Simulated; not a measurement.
# Sn4Cu4, revPBE: a self-consistent calculation at fixed positions

Program: an electronic-structure code (development build), plane waves with its own PAW datasets. The cell is a known structure type with other elements put in, then strained and with its atoms displaced. It was generated, and needn't be a real material.

## Input

Lengths are in Å, energies in eV and positions fractional. Keys for the starting density, mixing and convergence are left out.

```yaml
crystal:
  lattice:
    - [5.073397, 0.000853, 0.010996]
    - [0.000695, 4.135066, -0.007366]
    - [0.01667, -0.013695, 7.70794]
  atoms:
    - { symbol: Sn, position: [0.254873, 0.473454, 0.181231] }
    - { symbol: Sn, position: [0.750097, 0.497246, 0.831473] }
    - { symbol: Cu, position: [0.285058, 0.063672, 0.424907] }
    - { symbol: Cu, position: [0.74623, 0.987804, 0.604317] }
    - { symbol: Sn, position: [0.273165, 0.975373, 0.774452] }
    - { symbol: Sn, position: [0.729724, 0.959617, 0.257657] }
    - { symbol: Cu, position: [0.996495, 0.501851, 0.481734] }
    - { symbol: Cu, position: [0.447482, 0.523328, 0.457373] }
kpoints:
  mp_grid: { grid: [4, 4, 3], shift: [0.5, 0.5, 0.0] }
magnetization:
  spin_polarized: false
scf:
  occupations: { method: gaussian, width: 0.216 }
  lower_state_search: "off"
hamiltonian:
  pseudopotentials: { kind: paw }
  xc: revpbe
basis:
  ecutwfc: 420
```

## Result

- Free energy: -50634.6616 eV per cell, -6329.3327 eV per atom (its zero depends on the PAW datasets)
- Energy extrapolated to zero smearing: -50634.6165 eV per cell
- Valence electrons: 132
- k-points at the start of the run: 24
- Spin: not polarised

Electrons near each atom are the smooth valence density's integral over a sphere (radii in Å: Sn 1.40, Cu 1.40). The spheres may overlap, only waves up to 11 Å⁻¹ are summed, and the values aren't ionic charges.

| Atom | Electrons |
|---|---|
| Sn 1 | 12.31 |
| Sn 2 | 12.12 |
| Cu 3 | 19.07 |
| Cu 4 | 18.63 |
| Sn 5 | 12.10 |
| Sn 6 | 12.22 |
| Cu 7 | 18.68 |
| Cu 8 | 19.11 |

Long-wave Fourier components of the smooth valence density, as its integral over the cell times exp(-iG·r), in electrons:

| h k l | d, Å | Re | Im |
|---|---|---|---|
| 0 0 1 | 7.708 | -53.2 | -4.67 |
| 1 0 0 | 5.073 | -6.61 | -4.73 |
| 1 0 1 | 4.246 | -14.9 | 8.51 |
| 1 0 -1 | 4.229 | 18.6 | 0.98 |
| 0 1 0 | 4.135 | -1.49 | -0.30 |
| 0 0 2 | 3.854 | 12.5 | 14.1 |
| 0 1 -1 | 3.649 | 1.03 | -7.73 |
| 0 1 1 | 3.638 | -5.44 | 10.7 |
| 1 1 0 | 3.206 | -14.6 | 4.68 |
| 1 -1 0 | 3.205 | 1.90 | 6.81 |
| 1 0 2 | 3.075 | 19.3 | -14.1 |
| 1 0 -2 | 3.062 | -13.8 | -1.46 |
| 1 -1 1 | 2.965 | 15.4 | -14.3 |
| 1 1 -1 | 2.960 | -7.04 | -10.5 |

This state isn't known to be the ground state.
